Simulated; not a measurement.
# Se2CaV, HSE06: a self-consistent calculation at fixed positions

Program: an electronic-structure code (development build), plane waves with its own PAW datasets. The cell is a known structure type with other elements put in, at an estimated volume. It was generated, and needn't be a real material.

## Input

Lengths are in Å, energies in eV and positions fractional. Keys for the starting density, mixing and convergence are left out.

```yaml
crystal:
  lattice:
    - [3.78335522, 0.0, 0.0]
    - [-1.8916771, 3.27648581, 0.0]
    - [0.0, 0.0, 6.86998494]
  atoms:
    - { symbol: Se, position: [0.3333, 0.6667, 0.235] }
    - { symbol: Se, position: [0.6667, 0.3333, 0.765] }
    - { symbol: Ca, position: [0.0, 0.0, 0.5] }
    - { symbol: V, position: [0.0, 0.0, 0.0], spin: 2.0 }
kpoints:
  mp_grid: { grid: [6, 6, 3], shift: [0, 0, 0] }
magnetization:
  spin_polarized: true
scf:
  occupations: { method: fermi_dirac }
hamiltonian:
  pseudopotentials: { kind: paw }
  xc: hse06
basis:
  ecutwfc: 420
```

## Result

- Free energy: -15676.1743 eV per cell, -3919.0436 eV per atom (its zero depends on the PAW datasets)
- Energy extrapolated to zero smearing: -15676.1743 eV per cell
- Valence electrons: 55
- k-points at the start of the run: 34
- Spin: collinear
- Total spin moment of the cell: about 3.0 μB

Electrons near each atom are the smooth valence density's integral over a sphere (radii in Å: Se 1.40, Ca 1.40, V 1.40). The spheres may overlap, only waves up to 11 Å⁻¹ are summed, and the values aren't ionic charges. The spin moments are the program's own, from other spheres that don't overlap.

| Atom | Electrons | Spin moment, μB |
|---|---|---|
| Se 1 | 15.23 | -0.02 |
| Se 2 | 15.23 | -0.02 |
| Ca 3 | 8.55 | 0.01 |
| V 4 | 11.83 | 2.61 |

Long-wave Fourier components of the smooth valence density, as its integral over the cell times exp(-iG·r), in electrons:

| h k l | d, Å | Re | Im |
|---|---|---|---|
| 0 0 1 | 6.870 | 5.89 | 0.00 |
| 0 0 2 | 3.435 | -8.14 | 0.00 |
| 0 1 0 | 3.276 | 3.32 | 0.00 |
| 1 0 0 | 3.276 | 3.32 | 0.00 |
| 1 -1 0 | 3.276 | 3.31 | 0.00 |
| 0 1 1 | 2.957 | 20.4 | 0.00 |
| 0 1 -1 | 2.957 | -17.0 | 0.00 |
| 1 0 1 | 2.957 | -17.0 | 0.00 |
| 1 0 -1 | 2.957 | 20.4 | 0.00 |
| 1 -1 1 | 2.957 | 20.4 | 0.00 |
| 1 -1 -1 | 2.957 | -17.0 | 0.00 |
| 0 1 2 | 2.371 | 23.2 | 0.00 |
| 0 1 -2 | 2.371 | 17.5 | 0.00 |
| 1 0 2 | 2.371 | 17.5 | 0.00 |

This state isn't known to be the ground state.
